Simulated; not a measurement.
# Ba2MnTeF6, PBE: a self-consistent calculation at fixed positions

Program: an electronic-structure code (development build), plane waves with its own PAW datasets. The cell is a known structure type with other elements put in, at an estimated volume. It was generated, and needn't be a real material.

## Input

Lengths are in Å, energies in eV and positions fractional. Keys for the starting density, mixing and convergence are left out.

```yaml
crystal:
  lattice:
    - [0.0, 4.266475, 4.266475]
    - [4.266475, 0.0, 4.266475]
    - [4.266475, 4.266475, 0.0]
  atoms:
    - { symbol: Ba, position: [0.25, 0.25, 0.25] }
    - { symbol: Ba, position: [0.75, 0.75, 0.75] }
    - { symbol: Mn, position: [0.0, 0.0, 0.0] }
    - { symbol: Te, position: [0.5, 0.5, 0.5] }
    - { symbol: F, position: [0.73545, 0.26455, 0.26455] }
    - { symbol: F, position: [0.26455, 0.73545, 0.26455] }
    - { symbol: F, position: [0.26455, 0.73545, 0.73545] }
    - { symbol: F, position: [0.73545, 0.26455, 0.73545] }
    - { symbol: F, position: [0.26455, 0.26455, 0.73545] }
    - { symbol: F, position: [0.73545, 0.73545, 0.26455] }
kpoints:
  mp_grid: { grid: [4, 4, 4], shift: [0.0, 0.0, 0.0] }
magnetization:
  spin_polarized: false
scf:
  occupations: { method: fermi_dirac }
  lower_state_search: "off"
hamiltonian:
  pseudopotentials: { kind: paw }
  xc: pbe
basis:
  ecutwfc: 420
```

## Result

- Free energy: -27624.0491 eV per cell, -2762.4049 eV per atom (its zero depends on the PAW datasets)
- Energy extrapolated to zero smearing: -27623.9108 eV per cell
- Valence electrons: 93
- k-points at the start of the run: 8
- Spin: not polarised

Electrons near each atom are the smooth valence density's integral over a sphere (radii in Å: Ba 1.40, Mn 1.40, Te 1.40, F 0.96). The spheres may overlap, only waves up to 11 Å⁻¹ are summed, and the values aren't ionic charges.

| Atom | Electrons |
|---|---|
| Ba 1 | 7.39 |
| Ba 2 | 7.39 |
| Mn 3 | 14.28 |
| Te 4 | 14.85 |
| F 5 | 6.75 |
| F 6 | 6.75 |
| F 7 | 6.75 |
| F 8 | 6.75 |
| F 9 | 6.75 |
| F 10 | 6.75 |

Long-wave Fourier components of the smooth valence density, as its integral over the cell times exp(-iG·r), in electrons:

| h k l | d, Å | Re | Im |
|---|---|---|---|
| 0 0 1 | 4.926 | -3.11 | 0.00 |
| 0 1 0 | 4.926 | -3.11 | 0.00 |
| 1 0 0 | 4.926 | -3.11 | 0.00 |
| 1 1 1 | 4.926 | -3.11 | 0.00 |
| 0 1 1 | 4.266 | 25.7 | 0.00 |
| 1 0 1 | 4.266 | 25.7 | 0.00 |
| 1 1 0 | 4.266 | 25.7 | 0.00 |
| 0 1 -1 | 3.017 | 16.3 | 0.00 |
| 1 0 -1 | 3.017 | 16.3 | 0.00 |
| 1 1 2 | 3.017 | 16.3 | 0.00 |
| 1 2 1 | 3.017 | 16.3 | 0.00 |
| 1 -1 0 | 3.017 | 16.3 | 0.00 |
| 2 1 1 | 3.017 | 16.3 | 0.00 |
| 0 1 2 | 2.573 | 2.23 | 0.00 |

This state isn't known to be the ground state.
